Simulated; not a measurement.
# Cr4Se4, PBEsol with on-site exact exchange: a self-consistent calculation at fixed positions

Program: an electronic-structure code (development build), plane waves with its own PAW datasets. The cell is a known structure type with other elements put in, at an estimated volume. It was generated, and needn't be a real material.

## Input

Lengths are in Å, energies in eV and positions fractional. Keys for the starting density, mixing and convergence are left out.

```yaml
crystal:
  lattice:
    - [5.84761125, 0.0, 0.0]
    - [0.0, 5.43725227, 0.0]
    - [0.0, 0.0, 3.46007008]
  symmetry: { detect: false, time_reversal: true }
  atoms:
    - { symbol: Cr, position: [0.189, 0.002, 0.25], spin: 3.0 }
    - { symbol: Cr, position: [0.811, 0.998, 0.75], spin: 3.0 }
    - { symbol: Cr, position: [0.689, 0.498, 0.75], spin: 3.0 }
    - { symbol: Cr, position: [0.311, 0.502, 0.25], spin: 3.0 }
    - { symbol: Se, position: [0.572, 0.231, 0.25] }
    - { symbol: Se, position: [0.428, 0.769, 0.75] }
    - { symbol: Se, position: [0.072, 0.269, 0.75] }
    - { symbol: Se, position: [0.928, 0.731, 0.25] }
kpoints:
  mp_grid: { grid: [3, 4, 5], shift: [0.0, 0.0, 0.0] }
magnetization:
  spin_polarized: true
scf:
  occupations: { method: fermi_dirac }
  lower_state_search: standard
hamiltonian:
  pseudopotentials: { kind: paw }
  xc: pbesol
  hubbard:
    projectors: all-electron-ortho-atomic
    sites: [{ species: Cr, l: d, exx: { coeff: 0.33 } }]
basis:
  ecutwfc: 420
```

## Result

- Free energy: -35063.3688 eV per cell, -4382.9211 eV per atom (its zero depends on the PAW datasets)
- Energy extrapolated to zero smearing: -35063.3232 eV per cell
- Valence electrons: 120
- k-points at the start of the run: 31
- Spin: collinear
- Total spin moment of the cell: about 0.4 μB

Electrons near each atom are the smooth valence density's integral over a sphere (radii in Å: Cr 1.40, Se 1.40). The spheres may overlap, only waves up to 11 Å⁻¹ are summed, and the values aren't ionic charges. The spin moments are the program's own, from other spheres that don't overlap.

| Atom | Electrons | Spin moment, μB |
|---|---|---|
| Cr 1 | 14.07 | 2.94 |
| Cr 2 | 14.04 | -2.79 |
| Cr 3 | 14.07 | 2.94 |
| Cr 4 | 14.04 | -2.79 |
| Se 5 | 15.80 | -0.02 |
| Se 6 | 15.80 | 0.01 |
| Se 7 | 15.80 | -0.02 |
| Se 8 | 15.80 | 0.01 |

Long-wave Fourier components of the smooth valence density, as the integral over the cell of the density times exp(-iG·r), in electrons:

| h k l | d, Å | Re | Im |
|---|---|---|---|
| 1 1 0 | 3.982 | 11.0 | -0.04 |
| 1 -1 0 | 3.982 | 11.0 | -0.04 |
| 1 0 1 | 2.978 | -15.8 | -0.03 |
| 1 0 -1 | 2.978 | 15.8 | 0.03 |
| 2 0 0 | 2.924 | 0.03 | -0.08 |
| 0 1 1 | 2.919 | 0.00 | -0.02 |
| 0 1 -1 | 2.919 | 0.00 | 0.02 |
| 0 2 0 | 2.719 | -4.65 | 0.00 |
| 1 1 1 | 2.612 | 35.3 | -0.01 |
| 1 1 -1 | 2.612 | -35.3 | 0.01 |
| 1 -1 1 | 2.612 | -35.3 | 0.01 |
| 1 -1 -1 | 2.612 | 35.3 | -0.01 |
| 2 1 0 | 2.575 | -30.9 | -0.05 |
| 2 -1 0 | 2.575 | 30.9 | 0.05 |

This state isn't known to be the ground state.
